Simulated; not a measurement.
# Mg4Te8, r2SCAN: a self-consistent calculation at fixed positions

Program: an electronic-structure code (development build), plane waves with its own PAW datasets. The cell is strained, with displaced atoms. It was generated, and needn't be a real material.

## Input

Lengths are in Å, energies in eV and positions fractional. Keys for the starting density, mixing and convergence are left out.

```yaml
crystal:
  lattice:
    - [6.925787, 0.023408, -0.036829]
    - [0.023408, 6.896576, -0.004632]
    - [-0.036829, -0.004632, 6.951371]
  atoms:
    - { symbol: Mg, position: [0.999379, 0.995885, 0.988098] }
    - { symbol: Mg, position: [0.505611, 0.982346, 0.511421] }
    - { symbol: Mg, position: [0.487344, 0.497747, 0.006292] }
    - { symbol: Mg, position: [0.004582, 0.494042, 0.498296] }
    - { symbol: Te, position: [0.375123, 0.39821, 0.364746] }
    - { symbol: Te, position: [0.107095, 0.597704, 0.852409] }
    - { symbol: Te, position: [0.874021, 0.075678, 0.605465] }
    - { symbol: Te, position: [0.636341, 0.858596, 0.129199] }
    - { symbol: Te, position: [0.622049, 0.626585, 0.643033] }
    - { symbol: Te, position: [0.858775, 0.39434, 0.096665] }
    - { symbol: Te, position: [0.117014, 0.892535, 0.378472] }
    - { symbol: Te, position: [0.36999, 0.086949, 0.903515] }
kpoints:
  mp_grid: { grid: [3, 3, 3], shift: [0.0, 0.5, 0.5] }
magnetization:
  spin_polarized: false
scf:
  occupations: { method: methfessel_paxton, width: 0.012 }
  lower_state_search: "off"
hamiltonian:
  pseudopotentials: { kind: paw }
  xc: r2scan
basis:
  ecutwfc: 500
```

## Result

- Free energy: -63671.2454 eV per cell, -5305.9371 eV per atom (its zero depends on the PAW datasets)
- Energy extrapolated to zero smearing: -63671.2454 eV per cell
- Valence electrons: 168
- k-points at the start of the run: 14
- Spin: not polarised

Electrons near each atom are the smooth valence density's integral over a sphere (radii in Å: Mg 1.40, Te 1.40). The spheres may overlap, only waves up to 11 Å⁻¹ are summed, and the values aren't ionic charges.

| Atom | Electrons |
|---|---|
| Mg 1 | 8.93 |
| Mg 2 | 8.93 |
| Mg 3 | 9.01 |
| Mg 4 | 8.90 |
| Te 5 | 14.14 |
| Te 6 | 14.18 |
| Te 7 | 14.24 |
| Te 8 | 14.14 |
| Te 9 | 14.14 |
| Te 10 | 14.16 |
| Te 11 | 14.20 |
| Te 12 | 14.15 |

Long-wave Fourier components of the smooth valence density, as its integral over the cell times exp(-iG·r), in electrons:

| h k l | d, Å | Re | Im |
|---|---|---|---|
| 0 0 1 | 6.951 | 1.96 | 1.29 |
| 1 0 0 | 6.925 | 1.27 | 2.30 |
| 0 1 0 | 6.896 | 0.59 | 7.87 |
| 1 0 -1 | 4.932 | -1.60 | -2.20 |
| 1 1 0 | 4.903 | -2.03 | -0.93 |
| 0 1 -1 | 4.899 | -0.51 | -3.25 |
| 0 1 1 | 4.893 | -7.04 | -2.79 |
| 1 0 1 | 4.880 | -3.51 | 4.43 |
| 1 -1 0 | 4.870 | 5.76 | 1.94 |
| 1 1 -1 | 4.023 | -6.89 | -3.66 |
| 1 -1 -1 | 4.001 | -3.01 | -1.76 |
| 1 1 1 | 3.991 | -4.70 | -9.73 |
| 1 -1 1 | 3.976 | -4.94 | -10.8 |
| 0 0 2 | 3.475 | 33.0 | -0.34 |

This state isn't known to be the ground state.
